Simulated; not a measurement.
# Co2Ru2Zr2, PBE0: a self-consistent calculation at fixed positions

Program: an electronic-structure code (development build), plane waves with its own PAW datasets. The cell is a known structure type with other elements put in, at an estimated volume. It was generated, and needn't be a real material.

## Input

Lengths are in Å, energies in eV and positions fractional. Keys for the starting density, mixing and convergence are left out.

```yaml
crystal:
  lattice:
    - [3.648159, 0.0, 0.0]
    - [1.824079, -5.587089, 0.0]
    - [0.0, 0.0, -4.402277]
  atoms:
    - { symbol: Co, position: [0.2152, 0.5696, 0.75] }
    - { symbol: Co, position: [0.7848, 0.4304, 0.25] }
    - { symbol: Ru, position: [0.571, 0.858, 0.75] }
    - { symbol: Ru, position: [0.429, 0.142, 0.25] }
    - { symbol: Zr, position: [0.86, 0.28, 0.75] }
    - { symbol: Zr, position: [0.14, 0.72, 0.25] }
kpoints:
  mp_grid: { grid: [3, 2, 3], shift: [0, 0, 0] }
magnetization:
  spin_polarized: false
scf:
  occupations: { method: fermi_dirac }
hamiltonian:
  pseudopotentials: { kind: paw }
  xc: pbe0
basis:
  ecutwfc: 420
```

## Result

The hybrid ran on the mesh above. Its free energy and density were then corrected to a 5×3×4 mesh, by adding the change that a PBE run showed between the two meshes.

- Free energy: -30376.9324 eV per cell, -5062.8221 eV per atom (its zero depends on the PAW datasets)
- Valence electrons: 90
- k-points at the start of the run: 8
- Spin: not polarised

Electrons near each atom are the smooth valence density's integral over a sphere (radii in Å: Co 1.39, Ru 1.40, Zr 1.40). The spheres may overlap, only waves up to 11 Å⁻¹ are summed, and the values aren't ionic charges.

| Atom | Electrons |
|---|---|
| Co 1 | 17.50 |
| Co 2 | 17.50 |
| Ru 3 | 15.25 |
| Ru 4 | 15.25 |
| Zr 5 | 10.36 |
| Zr 6 | 10.36 |

Long-wave Fourier components of the smooth valence density, as its integral over the cell times exp(-iG·r), in electrons:

| h k l | d, Å | Re | Im |
|---|---|---|---|
| 0 1 0 | 5.587 | -14.5 | 0.00 |
| 1 0 0 | 3.468 | -4.96 | 0.00 |
| 1 1 0 | 3.468 | -4.95 | 0.00 |
| 0 1 1 | 3.458 | -14.9 | 0.00 |
| 0 1 -1 | 3.458 | 14.9 | 0.00 |
| 0 2 0 | 2.793 | 1.84 | 0.00 |
| 1 0 1 | 2.724 | 7.95 | 0.00 |
| 1 0 -1 | 2.724 | -7.95 | 0.00 |
| 1 1 1 | 2.724 | -7.94 | 0.00 |
| 1 1 -1 | 2.724 | 7.94 | 0.00 |
| 1 -1 0 | 2.606 | -26.8 | 0.00 |
| 1 2 0 | 2.606 | -26.8 | 0.00 |
| 0 2 1 | 2.359 | -0.76 | 0.00 |
| 0 2 -1 | 2.359 | 0.76 | 0.00 |

This state isn't known to be the ground state.
